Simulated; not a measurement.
# NbRh3, r2SCAN: a self-consistent calculation at fixed positions

Program: an electronic-structure code (development build), plane waves with its own PAW datasets. The cell is strained, with displaced atoms. It was generated, and needn't be a real material.

## Input

Lengths are in Å, energies in eV and positions fractional. Keys for the starting density, mixing and convergence are left out.

```yaml
crystal:
  lattice:
    - [3.871997, -0.001728, 0.008487]
    - [-0.001728, 3.874704, 0.002568]
    - [0.008487, 0.002568, 3.854488]
  atoms:
    - { symbol: Nb, position: [0.966976, 0.009256, 0.041196] }
    - { symbol: Rh, position: [0.000234, 0.515064, 0.478665] }
    - { symbol: Rh, position: [0.516955, 0.032037, 0.494979] }
    - { symbol: Rh, position: [0.496119, 0.476921, 0.022366] }
kpoints:
  mp_grid: { grid: [5, 5, 5], shift: [0.0, 0.0, 0.0] }
magnetization:
  spin_polarized: false
scf:
  occupations: { method: cold, width: 0.0258 }
  lower_state_search: "off"
hamiltonian:
  pseudopotentials: { kind: paw }
  xc: r2scan
basis:
  ecutwfc: 500
```

## Result

- Free energy: -23811.1826 eV per cell, -5952.7956 eV per atom (its zero depends on the PAW datasets)
- Energy extrapolated to zero smearing: -23811.1827 eV per cell
- Valence electrons: 64
- k-points at the start of the run: 63
- Spin: not polarised

Electrons near each atom are the smooth valence density's integral over a sphere (radii in Å: Nb 1.40, Rh 1.40). The spheres may overlap, only waves up to 11 Å⁻¹ are summed, and the values aren't ionic charges.

| Atom | Electrons |
|---|---|
| Nb 1 | 11.56 |
| Rh 2 | 16.58 |
| Rh 3 | 16.62 |
| Rh 4 | 16.60 |

Long-wave Fourier components of the smooth valence density, as the integral over the cell of the density times exp(-iG·r), in electrons:

| h k l | d, Å | Re | Im |
|---|---|---|---|
| 0 1 0 | 3.875 | -4.32 | -3.70 |
| 1 0 0 | 3.872 | -4.33 | 2.82 |
| 0 0 1 | 3.854 | -4.51 | -6.11 |
| 1 -1 0 | 2.740 | -4.03 | -1.42 |
| 1 0 1 | 2.738 | -3.71 | -1.24 |
| 1 1 0 | 2.738 | -3.53 | 6.53 |
| 0 1 1 | 2.735 | -4.00 | 0.06 |
| 0 1 -1 | 2.731 | -3.54 | -1.53 |
| 1 0 -1 | 2.726 | -4.34 | 1.12 |
| 1 1 1 | 2.236 | 27.5 | -2.09 |
| 1 -1 1 | 2.236 | 27.3 | 0.75 |
| 1 -1 -1 | 2.231 | 27.1 | 2.55 |
| 1 1 -1 | 2.228 | 26.3 | -0.23 |
| 0 2 0 | 1.937 | 21.5 | -2.25 |

This state isn't known to be the ground state.
